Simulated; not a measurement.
# Nb2N4, r2SCAN: a self-consistent calculation at fixed positions

Program: an electronic-structure code (development build), plane waves with its own PAW datasets. The cell is a known structure type with other elements put in, then strained and with its atoms displaced. It was generated, and needn't be a real material.

## Input

Lengths are in Å, energies in eV and positions fractional. Keys for the starting density, mixing and convergence are left out.

```yaml
crystal:
  lattice:
    - [-0.159045, 3.184226, 3.293151]
    - [3.410695, -0.141757, 3.275863]
    - [3.36833, 3.124572, -0.099391]
  atoms:
    - { symbol: Nb, position: [0.020628, 0.964218, 0.057725] }
    - { symbol: Nb, position: [0.262657, 0.248279, 0.288164] }
    - { symbol: "N", position: [0.541018, 0.636877, 0.63185] }
    - { symbol: "N", position: [0.144881, 0.560825, 0.728] }
    - { symbol: "N", position: [0.606994, 0.621956, 0.097052] }
    - { symbol: "N", position: [0.599061, 0.112362, 0.669561] }
kpoints:
  mp_grid: { grid: [5, 5, 5], shift: [0.5, 0.5, 0.0] }
magnetization:
  spin_polarized: false
scf:
  occupations: { method: fermi_dirac, width: 0.0656 }
  lower_state_search: "off"
hamiltonian:
  pseudopotentials: { kind: paw }
  xc: r2scan
basis:
  ecutwfc: 500
```

## Result

- Free energy: -10654.3196 eV per cell, -1775.7199 eV per atom (its zero depends on the PAW datasets)
- Energy extrapolated to zero smearing: -10654.2891 eV per cell
- Valence electrons: 46
- k-points at the start of the run: 63
- Spin: not polarised

Electrons near each atom are the smooth valence density's integral over a sphere (radii in Å: Nb 1.40, N 1.02). The spheres may overlap, only waves up to 11 Å⁻¹ are summed, and the values aren't ionic charges.

| Atom | Electrons |
|---|---|
| Nb 1 | 11.06 |
| Nb 2 | 11.12 |
| N 3 | 4.41 |
| N 4 | 4.46 |
| N 5 | 4.39 |
| N 6 | 4.37 |

Long-wave Fourier components of the smooth valence density, as its integral over the cell times exp(-iG·r), in electrons:

| h k l | d, Å | Re | Im |
|---|---|---|---|
| 1 0 0 | 3.939 | 0.21 | -7.03 |
| 0 1 0 | 3.921 | 2.40 | -2.03 |
| 0 0 1 | 3.851 | 4.04 | -3.38 |
| 1 1 1 | 3.701 | 3.76 | 1.59 |
| 0 1 1 | 3.463 | -1.18 | 0.73 |
| 1 1 0 | 3.332 | 0.13 | 1.34 |
| 1 0 1 | 3.220 | 2.07 | -1.82 |
| 1 0 -1 | 2.445 | 9.99 | 3.26 |
| 1 -1 0 | 2.433 | 9.78 | 0.49 |
| 1 2 1 | 2.359 | 9.52 | -1.65 |
| 0 1 -1 | 2.347 | 7.56 | 5.43 |
| 1 1 2 | 2.290 | 6.82 | -9.99 |
| 2 1 1 | 2.285 | 9.49 | -3.19 |
| 1 -1 -1 | 2.119 | 7.04 | 7.05 |

This state isn't known to be the ground state.
